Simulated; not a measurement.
# LaN, r2SCAN: a self-consistent calculation at fixed positions

Program: an electronic-structure code (development build), plane waves with its own PAW datasets. The cell is a known structure type with other elements put in, then strained and with its atoms displaced. It was generated, and needn't be a real material.

## Input

Lengths are in Å, energies in eV and positions fractional. Keys for the starting density, mixing and convergence are left out.

```yaml
crystal:
  lattice:
    - [0.024203, 2.535703, 2.524363]
    - [2.566374, 0.013186, 2.53538]
    - [2.579181, 2.559528, 0.000378]
  atoms:
    - { symbol: La, position: [0.000925, 0.980341, 0.960236] }
    - { symbol: "N", position: [0.507485, 0.506736, 0.537078] }
kpoints:
  mp_grid: { grid: [6, 6, 6], shift: [0.5, 0.0, 0.0] }
magnetization:
  spin_polarized: false
scf:
  occupations: { method: fermi_dirac, width: 0.0312 }
  lower_state_search: "off"
hamiltonian:
  pseudopotentials: { kind: paw }
  xc: r2scan
basis:
  ecutwfc: 500
```

## Result

- Free energy: -6652.2095 eV per cell, -3326.1048 eV per atom (its zero depends on the PAW datasets)
- Energy extrapolated to zero smearing: -6652.2095 eV per cell
- Valence electrons: 16
- k-points at the start of the run: 108
- Spin: not polarised

Electrons near each atom are the smooth valence density's integral over a sphere (radii in Å: La 1.40, N 1.02). The spheres may overlap, only waves up to 11 Å⁻¹ are summed, and the values aren't ionic charges.

| Atom | Electrons |
|---|---|
| La 1 | 8.47 |
| N 2 | 4.92 |

Long-wave Fourier components of the smooth valence density, as its integral over the cell times exp(-iG·r), in electrons:

| h k l | d, Å | Re | Im |
|---|---|---|---|
| 1 1 1 | 2.951 | 0.34 | 2.57 |
| 0 0 1 | 2.951 | 0.40 | 1.80 |
| 0 1 0 | 2.932 | 0.38 | 0.63 |
| 1 0 0 | 2.914 | 0.39 | 0.14 |
| 0 1 1 | 2.561 | 5.75 | 0.21 |
| 1 0 1 | 2.541 | 5.79 | -0.17 |
| 1 1 0 | 2.530 | 5.94 | 0.05 |
| 1 1 2 | 1.817 | 2.12 | -0.38 |
| 1 2 1 | 1.804 | 2.26 | -0.20 |
| 0 1 -1 | 1.796 | 2.39 | 0.21 |
| 1 0 -1 | 1.796 | 2.36 | 0.10 |
| 1 -1 0 | 1.791 | 2.38 | -0.11 |
| 2 1 1 | 1.789 | 2.23 | -0.30 |
| 1 2 2 | 1.549 | -0.71 | 0.77 |

This state isn't known to be the ground state.
